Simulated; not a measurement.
# PbPd2Y, r2SCAN: a self-consistent calculation at fixed positions

Program: an electronic-structure code (development build), plane waves with its own PAW datasets. The cell is strained, with displaced atoms. It was generated, and needn't be a real material.

## Input

Lengths are in Å, energies in eV and positions fractional. Keys for the starting density, mixing and convergence are left out.

```yaml
crystal:
  lattice:
    - [-0.046786, 3.402908, 3.438849]
    - [3.395524, -0.017073, 3.409136]
    - [3.373835, 3.351505, 0.004617]
  atoms:
    - { symbol: Pb, position: [0.025062, 0.932975, 0.035686] }
    - { symbol: Pd, position: [0.251609, 0.274186, 0.261231] }
    - { symbol: Pd, position: [0.734943, 0.736176, 0.737016] }
    - { symbol: "Y", position: [0.437561, 0.478158, 0.603231] }
kpoints:
  mp_grid: { grid: [5, 5, 5], shift: [0.0, 0.0, 0.5] }
magnetization:
  spin_polarized: false
scf:
  occupations: { method: fermi_dirac }
  lower_state_search: "off"
hamiltonian:
  pseudopotentials: { kind: paw }
  xc: r2scan
basis:
  ecutwfc: 500
```

## Result

- Free energy: -29754.2493 eV per cell, -7438.5623 eV per atom (its zero depends on the PAW datasets)
- Energy extrapolated to zero smearing: -29754.2168 eV per cell
- Valence electrons: 61
- k-points at the start of the run: 63
- Spin: not polarised

Electrons near each atom are the smooth valence density's integral over a sphere (radii in Å: Pb 1.40, Pd 1.40, Y 1.40). The spheres may overlap, only waves up to 11 Å⁻¹ are summed, and the values aren't ionic charges.

| Atom | Electrons |
|---|---|
| Pb 1 | 12.23 |
| Pd 2 | 17.44 |
| Pd 3 | 17.40 |
| Y 4 | 9.02 |

Long-wave Fourier components of the smooth valence density, as the integral over the cell of the density times exp(-iG·r), in electrons:

| h k l | d, Å | Re | Im |
|---|---|---|---|
| 1 0 0 | 3.981 | 1.63 | -4.19 |
| 0 1 0 | 3.935 | -1.42 | 3.03 |
| 1 1 1 | 3.909 | 9.54 | 1.28 |
| 0 0 1 | 3.901 | 1.73 | 2.02 |
| 1 1 0 | 3.421 | -11.9 | 5.07 |
| 0 1 1 | 3.408 | -11.6 | -0.63 |
| 1 0 1 | 3.385 | -11.7 | -5.91 |
| 1 -1 0 | 2.426 | 27.7 | -0.69 |
| 1 0 -1 | 2.423 | 26.8 | 4.44 |
| 2 1 1 | 2.418 | 27.6 | 1.43 |
| 1 2 1 | 2.406 | 26.6 | 2.26 |
| 0 1 -1 | 2.394 | 26.1 | 5.35 |
| 1 1 2 | 2.378 | 25.9 | -3.25 |
| 2 1 0 | 2.074 | 6.19 | -1.80 |

This state isn't known to be the ground state.
